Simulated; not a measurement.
# ErB2Co3, PBE: a self-consistent calculation at fixed positions

Program: an electronic-structure code (development build), plane waves with its own PAW datasets. The cell matches entry 1511011 of the Crystallography Open Database, at 0.978 times its volume per atom.

## Input

Lengths are in Å, energies in eV and positions fractional. Keys for the starting density, mixing and convergence are left out.

```yaml
crystal:
  lattice:
    - [2.484345, 4.303008, 0.0]
    - [-2.484345, 4.303008, 0.0]
    - [0.0, 0.0, 3.001462]
  atoms:
    - { symbol: Er, position: [0.0, 0.0, 0.0] }
    - { symbol: B, position: [0.3333, 0.3334, 0.0] }
    - { symbol: B, position: [0.6666, 0.6667, 0.0] }
    - { symbol: Co, position: [0.5, 0.5, 0.5] }
    - { symbol: Co, position: [0.5, 0.0, 0.5] }
    - { symbol: Co, position: [0.0, 0.5, 0.5] }
kpoints:
  mp_grid: { grid: [4, 4, 6], shift: [0.0, 0.0, 0.5] }
magnetization:
  spin_polarized: false
scf:
  occupations: { method: fermi_dirac }
  lower_state_search: "off"
hamiltonian:
  pseudopotentials: { kind: paw }
  xc: pbe
basis:
  ecutwfc: 420
```

## Result

- Free energy: -27778.9072 eV per cell, -4629.8179 eV per atom (its zero depends on the PAW datasets)
- Energy extrapolated to zero smearing: -27778.5820 eV per cell
- Valence electrons: 79
- k-points at the start of the run: 21
- Spin: not polarised

Electrons near each atom are the smooth valence density's integral over a sphere (radii in Å: Er 1.40, B 1.15, Co 1.39). The spheres may overlap, only waves up to 11 Å⁻¹ are summed, and the values aren't ionic charges.

| Atom | Electrons |
|---|---|
| Er 1 | 20.15 |
| B 2 | 3.07 |
| B 3 | 3.07 |
| Co 4 | 17.45 |
| Co 5 | 17.45 |
| Co 6 | 17.45 |

Long-wave Fourier components of the smooth valence density, as its integral over the cell times exp(-iG·r), in electrons:

| h k l | d, Å | Re | Im |
|---|---|---|---|
| 0 1 0 | 4.303 | 0.95 | 0.00 |
| 1 0 0 | 4.303 | 0.95 | 0.00 |
| 1 1 0 | 4.303 | 0.95 | 0.00 |
| 0 0 1 | 3.002 | -20.5 | 0.00 |
| 1 -1 0 | 2.484 | 3.14 | 0.00 |
| 1 2 0 | 2.484 | 3.14 | 0.00 |
| 2 1 0 | 2.484 | 3.14 | 0.00 |
| 0 1 1 | 2.462 | 22.8 | 0.00 |
| 0 1 -1 | 2.462 | 22.8 | 0.00 |
| 1 0 1 | 2.462 | 22.8 | 0.00 |
| 1 0 -1 | 2.462 | 22.8 | 0.00 |
| 1 1 1 | 2.462 | 22.8 | 0.00 |
| 1 1 -1 | 2.462 | 22.8 | 0.00 |
| 0 2 0 | 2.151 | 40.7 | 0.00 |

This state isn't known to be the ground state.
